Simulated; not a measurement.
# GeS4SrLi2, PBE: a self-consistent calculation at fixed positions

Program: an electronic-structure code (development build), plane waves with its own PAW datasets. The cell is strained, with displaced atoms. It was generated, and needn't be a real material.

## Input

Lengths are in Å, energies in eV and positions fractional. Keys for the starting density, mixing and convergence are left out.

```yaml
crystal:
  lattice:
    - [-3.259227, 3.256963, 3.862074]
    - [3.252185, -3.258571, 3.857488]
    - [3.255271, 3.254615, -3.863431]
  atoms:
    - { symbol: Ge, position: [0.506733, 0.470952, 0.987886] }
    - { symbol: S, position: [0.162896, 0.534779, 0.007383] }
    - { symbol: S, position: [0.468813, 0.457832, 0.590184] }
    - { symbol: S, position: [0.518581, 0.142044, 0.972098] }
    - { symbol: S, position: [0.861641, 0.855205, 0.374129] }
    - { symbol: Sr, position: [0.966752, 0.009187, 0.981345] }
    - { symbol: Li, position: [0.742525, 0.259892, 0.497014] }
    - { symbol: Li, position: [0.237135, 0.736667, 0.501951] }
kpoints:
  mp_grid: { grid: [4, 4, 4], shift: [0.0, 0.5, 0.0] }
magnetization:
  spin_polarized: false
scf:
  occupations: { method: fermi_dirac }
  lower_state_search: "off"
hamiltonian:
  pseudopotentials: { kind: paw }
  xc: pbe
basis:
  ecutwfc: 420
```

## Result

- Free energy: -11866.0155 eV per cell, -1483.2519 eV per atom (its zero depends on the PAW datasets)
- Energy extrapolated to zero smearing: -11866.0155 eV per cell
- Valence electrons: 54
- k-points at the start of the run: 32
- Spin: not polarised

Electrons near each atom are the smooth valence density's integral over a sphere (radii in Å: Ge 1.40, S 1.32, Sr 1.40, Li 1.40). The spheres may overlap, only waves up to 11 Å⁻¹ are summed, and the values aren't ionic charges.

| Atom | Electrons |
|---|---|
| Ge 1 | 13.73 |
| S 2 | 5.41 |
| S 3 | 5.42 |
| S 4 | 5.70 |
| S 5 | 5.41 |
| Sr 6 | 8.00 |
| Li 7 | 2.81 |
| Li 8 | 2.90 |

Long-wave Fourier components of the smooth valence density, as its integral over the cell times exp(-iG·r), in electrons:

| h k l | d, Å | Re | Im |
|---|---|---|---|
| 1 0 -1 | 4.980 | -7.81 | 2.36 |
| 0 1 -1 | 4.978 | -8.14 | -2.84 |
| 1 0 0 | 4.976 | -8.45 | 1.18 |
| 0 1 0 | 4.971 | -8.07 | -2.67 |
| 1 -1 0 | 4.606 | 15.8 | -1.39 |
| 0 0 1 | 4.600 | 15.5 | 1.44 |
| 1 1 -1 | 3.860 | 5.69 | 1.21 |
| 1 -1 1 | 3.256 | 9.92 | 0.21 |
| 1 -1 -1 | 3.254 | 8.91 | -0.81 |
| 2 0 -1 | 2.960 | 15.7 | -7.47 |
| 1 1 -2 | 2.959 | 18.6 | 7.92 |
| 0 2 -1 | 2.957 | 16.0 | -6.30 |
| 1 1 0 | 2.954 | 17.1 | 10.7 |
| 2 -1 0 | 2.726 | -3.26 | 9.28 |

This state isn't known to be the ground state.
